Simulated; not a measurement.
# Ni3Se2Hg2, r2SCAN: a self-consistent calculation at fixed positions

Program: an electronic-structure code (development build), plane waves with its own PAW datasets. The cell is a known structure type with other elements put in, at an estimated volume. It was generated, and needn't be a real material.

## Input

Lengths are in Å, energies in eV and positions fractional. Keys for the starting density, mixing and convergence are left out.

```yaml
crystal:
  lattice:
    - [2.747772, 4.759277, 0.0]
    - [-2.747772, 4.759277, 0.0]
    - [0.0, -3.172851, 4.659281]
  atoms:
    - { symbol: Ni, position: [0.0, 0.0, 0.5] }
    - { symbol: Ni, position: [0.5, 0.0, 0.5] }
    - { symbol: Ni, position: [0.0, 0.5, 0.5] }
    - { symbol: Se, position: [0.2809, 0.2809, 0.8427] }
    - { symbol: Se, position: [0.7191, 0.7191, 0.1573] }
    - { symbol: Hg, position: [0.5, 0.5, 0.5] }
    - { symbol: Hg, position: [0.0, 0.0, 0.0] }
kpoints:
  mp_grid: { grid: [4, 4, 4], shift: [0.0, 0.0, 0.0] }
magnetization:
  spin_polarized: false
scf:
  occupations: { method: cold, width: 0.0388 }
  lower_state_search: "off"
hamiltonian:
  pseudopotentials: { kind: paw }
  xc: r2scan
basis:
  ecutwfc: 500
```

## Result

- Free energy: -56148.8453 eV per cell, -8021.2636 eV per atom (its zero depends on the PAW datasets)
- Energy extrapolated to zero smearing: -56148.8453 eV per cell
- Valence electrons: 126
- k-points at the start of the run: 13
- Spin: not polarised

Electrons near each atom are the smooth valence density's integral over a sphere (radii in Å: Ni 1.38, Se 1.40, Hg 1.40). The spheres may overlap, only waves up to 11 Å⁻¹ are summed, and the values aren't ionic charges.

| Atom | Electrons |
|---|---|
| Ni 1 | 17.81 |
| Ni 2 | 17.81 |
| Ni 3 | 17.81 |
| Se 4 | 15.28 |
| Se 5 | 15.28 |
| Hg 6 | 18.59 |
| Hg 7 | 18.54 |

Long-wave Fourier components of the smooth valence density, as its integral over the cell times exp(-iG·r), in electrons:

| h k l | d, Å | Re | Im |
|---|---|---|---|
| 0 0 1 | 4.659 | -32.9 | 0.00 |
| 0 1 0 | 4.505 | 10.6 | 0.00 |
| 1 0 0 | 4.505 | 10.6 | 0.00 |
| 1 1 -1 | 4.505 | 10.6 | 0.00 |
| 1 1 0 | 3.934 | -8.41 | 0.00 |
| 0 1 -1 | 3.934 | -8.41 | 0.00 |
| 1 0 -1 | 3.934 | -8.41 | 0.00 |
| 0 1 1 | 2.817 | 25.3 | 0.00 |
| 1 0 1 | 2.817 | 25.3 | 0.00 |
| 1 1 -2 | 2.817 | 25.3 | 0.00 |
| 1 2 -1 | 2.748 | 30.6 | 0.00 |
| 1 -1 0 | 2.748 | 30.6 | 0.00 |
| 2 1 -1 | 2.748 | 30.6 | 0.00 |
| 0 1 -2 | 2.410 | -3.20 | 0.00 |

This state isn't known to be the ground state.
